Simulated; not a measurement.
# Rh2Yb2Sb2, PBE +U: a self-consistent calculation at fixed positions

Program: an electronic-structure code (development build), plane waves with its own PAW datasets. The cell is a known structure type with other elements put in, at an estimated volume. It was generated, and needn't be a real material.

## Input

Lengths are in Å, energies in eV and positions fractional. Keys for the starting density, mixing and convergence are left out.

```yaml
crystal:
  lattice:
    - [0.0, 4.20712426, 0.0]
    - [5.71528708, -2.10356163, 0.0]
    - [-1.30204188, 2.10356163, -5.73484661]
  atoms:
    - { symbol: Rh, position: [0.19929, 0.80653, 0.40795] }
    - { symbol: Rh, position: [0.80071, 0.19347, 0.59205] }
    - { symbol: Yb, position: [0.4405, 0.65864, 0.77764] }
    - { symbol: Yb, position: [0.5595, 0.34136, 0.22236] }
    - { symbol: Sb, position: [0.15497, 0.11527, 0.80533] }
    - { symbol: Sb, position: [0.84503, 0.88473, 0.19467] }
kpoints:
  mp_grid: { grid: [5, 3, 3], shift: [0.0, 0.0, 0.5] }
magnetization:
  spin_polarized: true
scf:
  occupations: { method: fermi_dirac }
hamiltonian:
  pseudopotentials: { kind: paw }
  xc: pbe
  hubbard:
    projectors: all-electron-ortho-atomic
    sites:
      - { species: Rh, l: d, u: 4.08, j: 0.51 }
      - { species: Yb, l: f, u: 4.09, j: 0.62 }
basis:
  ecutwfc: 420
```

## Result

- Free energy: -53363.3232 eV per cell, -8893.8872 eV per atom (its zero depends on the PAW datasets)
- Energy extrapolated to zero smearing: -53363.2483 eV per cell
- Valence electrons: 112
- k-points at the start of the run: 23
- Spin: collinear, with every site's spin moment under 0.01 μB

Electrons near each atom are the smooth valence density's integral over a sphere (radii in Å: Rh 1.40, Yb 1.40, Sb 1.40). The spheres may overlap, only waves up to 11 Å⁻¹ are summed, and the values aren't ionic charges.

| Atom | Electrons |
|---|---|
| Rh 1 | 16.44 |
| Rh 2 | 16.44 |
| Yb 3 | 22.06 |
| Yb 4 | 22.06 |
| Sb 5 | 13.36 |
| Sb 6 | 13.36 |

Long-wave Fourier components of the smooth valence density, as its integral over the cell times exp(-iG·r), in electrons:

| h k l | d, Å | Re | Im |
|---|---|---|---|
| 0 0 1 | 5.735 | -9.14 | 0.00 |
| 0 1 0 | 5.573 | 6.23 | 0.00 |
| 0 1 -1 | 4.529 | -1.72 | 0.00 |
| 1 0 0 | 3.816 | -14.7 | 0.00 |
| 1 -1 1 | 3.816 | -14.7 | 0.00 |
| 1 0 1 | 3.637 | 7.55 | 0.00 |
| 1 -1 0 | 3.637 | 7.56 | 0.00 |
| 0 1 1 | 3.617 | -10.1 | 0.00 |
| 0 0 2 | 2.867 | -35.0 | 0.00 |
| 1 0 -1 | 2.856 | -21.3 | 0.00 |
| 1 -1 2 | 2.856 | -21.3 | 0.00 |
| 0 1 -2 | 2.816 | 28.8 | 0.00 |
| 1 1 0 | 2.816 | 44.0 | 0.00 |
| 1 -2 1 | 2.816 | 44.0 | 0.00 |

This state isn't known to be the ground state.
